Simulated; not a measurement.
# SnTl2Cl6, r2SCAN: a self-consistent calculation at fixed positions

Program: an electronic-structure code (development build), plane waves with its own PAW datasets. The cell is strained, with displaced atoms. It was generated, and needn't be a real material.

## Input

Lengths are in Å, energies in eV and positions fractional. Keys for the starting density, mixing and convergence are left out.

```yaml
crystal:
  lattice:
    - [0.004665, 5.060848, 5.070024]
    - [5.071917, 0.001156, 5.073534]
    - [5.073013, 5.065453, 6.0e-05]
  atoms:
    - { symbol: Sn, position: [0.984477, 0.983958, 0.991964] }
    - { symbol: Tl, position: [0.279575, 0.235355, 0.223477] }
    - { symbol: Tl, position: [0.727679, 0.762944, 0.766585] }
    - { symbol: Cl, position: [0.732785, 0.25954, 0.250438] }
    - { symbol: Cl, position: [0.238923, 0.732852, 0.221591] }
    - { symbol: Cl, position: [0.247024, 0.769079, 0.747701] }
    - { symbol: Cl, position: [0.738844, 0.260674, 0.752283] }
    - { symbol: Cl, position: [0.244529, 0.227394, 0.768446] }
    - { symbol: Cl, position: [0.74605, 0.739864, 0.254622] }
kpoints:
  mp_grid: { grid: [3, 3, 3], shift: [0.5, 0.0, 0.0] }
magnetization:
  spin_polarized: false
scf:
  occupations: { method: fermi_dirac, width: 0.0281 }
  lower_state_search: "off"
hamiltonian:
  pseudopotentials: { kind: paw }
  xc: r2scan
basis:
  ecutwfc: 500
```

## Result

- Free energy: -35467.6881 eV per cell, -3940.8542 eV per atom (its zero depends on the PAW datasets)
- Energy extrapolated to zero smearing: -35467.6881 eV per cell
- Valence electrons: 82
- k-points at the start of the run: 14
- Spin: not polarised

Electrons near each atom are the smooth valence density's integral over a sphere (radii in Å: Sn 1.40, Tl 1.40, Cl 1.28). The spheres may overlap, only waves up to 11 Å⁻¹ are summed, and the values aren't ionic charges.

| Atom | Electrons |
|---|---|
| Sn 1 | 12.15 |
| Tl 2 | 11.08 |
| Tl 3 | 11.07 |
| Cl 4 | 6.15 |
| Cl 5 | 6.22 |
| Cl 6 | 6.26 |
| Cl 7 | 6.19 |
| Cl 8 | 6.19 |
| Cl 9 | 6.20 |

Long-wave Fourier components of the smooth valence density, as its integral over the cell times exp(-iG·r), in electrons:

| h k l | d, Å | Re | Im |
|---|---|---|---|
| 1 1 1 | 5.854 | 12.9 | 3.02 |
| 0 0 1 | 5.854 | 15.9 | 0.67 |
| 0 1 0 | 5.853 | 13.1 | 1.07 |
| 1 0 0 | 5.847 | 7.62 | 1.14 |
| 1 1 0 | 5.072 | 1.83 | 1.76 |
| 0 1 1 | 5.070 | 2.14 | 3.33 |
| 1 0 1 | 5.063 | 2.04 | 0.08 |
| 1 2 1 | 3.587 | 15.6 | 4.61 |
| 1 1 2 | 3.584 | 16.5 | 1.35 |
| 1 0 -1 | 3.584 | 15.8 | -1.91 |
| 0 1 -1 | 3.584 | 16.7 | -1.75 |
| 2 1 1 | 3.582 | 16.3 | 0.51 |
| 1 -1 0 | 3.580 | 16.1 | -2.88 |
| 1 2 0 | 3.059 | 6.55 | 2.01 |

This state isn't known to be the ground state.
